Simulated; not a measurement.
# O10Sr2CsTa3, a composed functional: a self-consistent calculation at fixed positions

Program: an electronic-structure code (development build), plane waves with its own PAW datasets. The cell is strained, with displaced atoms. It was generated, and needn't be a real material.

## Input

Lengths are in Å, energies in eV and positions fractional. Keys for the starting density, mixing and convergence are left out.

```yaml
crystal:
  lattice:
    - [3.88141474, -0.01214501, -0.0468243]
    - [-0.01214501, 3.83607696, 0.01769867]
    - [-0.18657544, 0.07052186, 15.85944743]
  atoms:
    - { symbol: O, position: [0.97993849, 0.51161263, 0.24637303] }
    - { symbol: O, position: [0.50625407, 0.97614506, 0.26156869] }
    - { symbol: O, position: [0.99074136, 0.49114593, 0.74361169] }
    - { symbol: O, position: [0.52229517, 0.0053726, 0.7447472] }
    - { symbol: Sr, position: [0.46685942, 0.49201236, 0.15075885] }
    - { symbol: Sr, position: [0.46695805, 0.46590125, 0.85465014] }
    - { symbol: O, position: [0.99456625, 0.00419415, 0.39530144] }
    - { symbol: O, position: [0.98637055, 0.99293534, 0.60285126] }
    - { symbol: Cs, position: [0.51180833, 0.47142632, 0.49880398] }
    - { symbol: Ta, position: [0.97340139, 0.98655108, 0.28968371] }
    - { symbol: Ta, position: [0.02118281, 0.96848045, 0.71082659] }
    - { symbol: O, position: [0.00136544, 0.98623941, 0.13041686] }
    - { symbol: O, position: [0.98355308, 0.00662273, 0.87304424] }
    - { symbol: O, position: [0.972089, 0.48921441, 0.99882365] }
    - { symbol: O, position: [0.49477443, 0.00607178, 0.99997373] }
    - { symbol: Ta, position: [0.98445411, 0.01198866, 0.99440947] }
kpoints:
  mp_grid: { grid: [5, 5, 2], shift: [0.0, 0.5, 0.0] }
magnetization:
  spin_polarized: false
scf:
  occupations: { method: gaussian, width: 0.1378 }
  lower_state_search: "off"
hamiltonian:
  pseudopotentials: { kind: paw }
  xc: { exchange: { slater: 0.54, pbe: 0.46 }, correlation: pbe }
basis:
  ecutwfc: 420
```

## Result

- Free energy: -47322.3770 eV per cell, -2957.6486 eV per atom (its zero depends on the PAW datasets)
- Energy extrapolated to zero smearing: -47322.3770 eV per cell
- Valence electrons: 128
- k-points at the start of the run: 26
- Spin: not polarised

Electrons near each atom are the smooth valence density's integral over a sphere (radii in Å: O 0.95, Sr 1.40, Cs 1.40, Ta 1.40). The spheres may overlap, only waves up to 11 Å⁻¹ are summed, and the values aren't ionic charges.

| Atom | Electrons |
|---|---|
| O 1 | 5.75 |
| O 2 | 5.79 |
| O 3 | 5.78 |
| O 4 | 5.74 |
| Sr 5 | 8.10 |
| Sr 6 | 8.09 |
| O 7 | 5.85 |
| O 8 | 5.78 |
| Cs 9 | 6.68 |
| Ta 10 | 12.52 |
| Ta 11 | 12.31 |
| O 12 | 5.61 |
| O 13 | 5.70 |
| O 14 | 5.84 |
| O 15 | 5.80 |
| Ta 16 | 12.31 |

Long-wave Fourier components of the smooth valence density, as the integral over the cell of the density times exp(-iG·r), in electrons:

| h k l | d, Å | Re | Im |
|---|---|---|---|
| 0 0 1 | 15.856 | 19.3 | 0.05 |
| 0 0 2 | 7.928 | -15.2 | 0.93 |
| 0 0 3 | 5.285 | 12.1 | 1.91 |
| 0 0 4 | 3.964 | 23.0 | 2.87 |
| 1 0 0 | 3.881 | 28.6 | 2.64 |
| 0 1 0 | 3.836 | 28.5 | -0.24 |
| 1 0 -1 | 3.790 | -0.67 | -0.93 |
| 1 0 1 | 3.749 | 2.40 | -0.14 |
| 0 1 1 | 3.736 | 1.65 | -1.52 |
| 0 1 -1 | 3.721 | -1.82 | -2.10 |
| 1 0 -2 | 3.519 | -3.04 | 1.05 |
| 0 1 2 | 3.465 | -1.83 | -2.34 |
| 1 0 2 | 3.453 | -5.61 | -0.04 |
| 0 1 -2 | 3.441 | -6.07 | -5.45 |

This state isn't known to be the ground state.
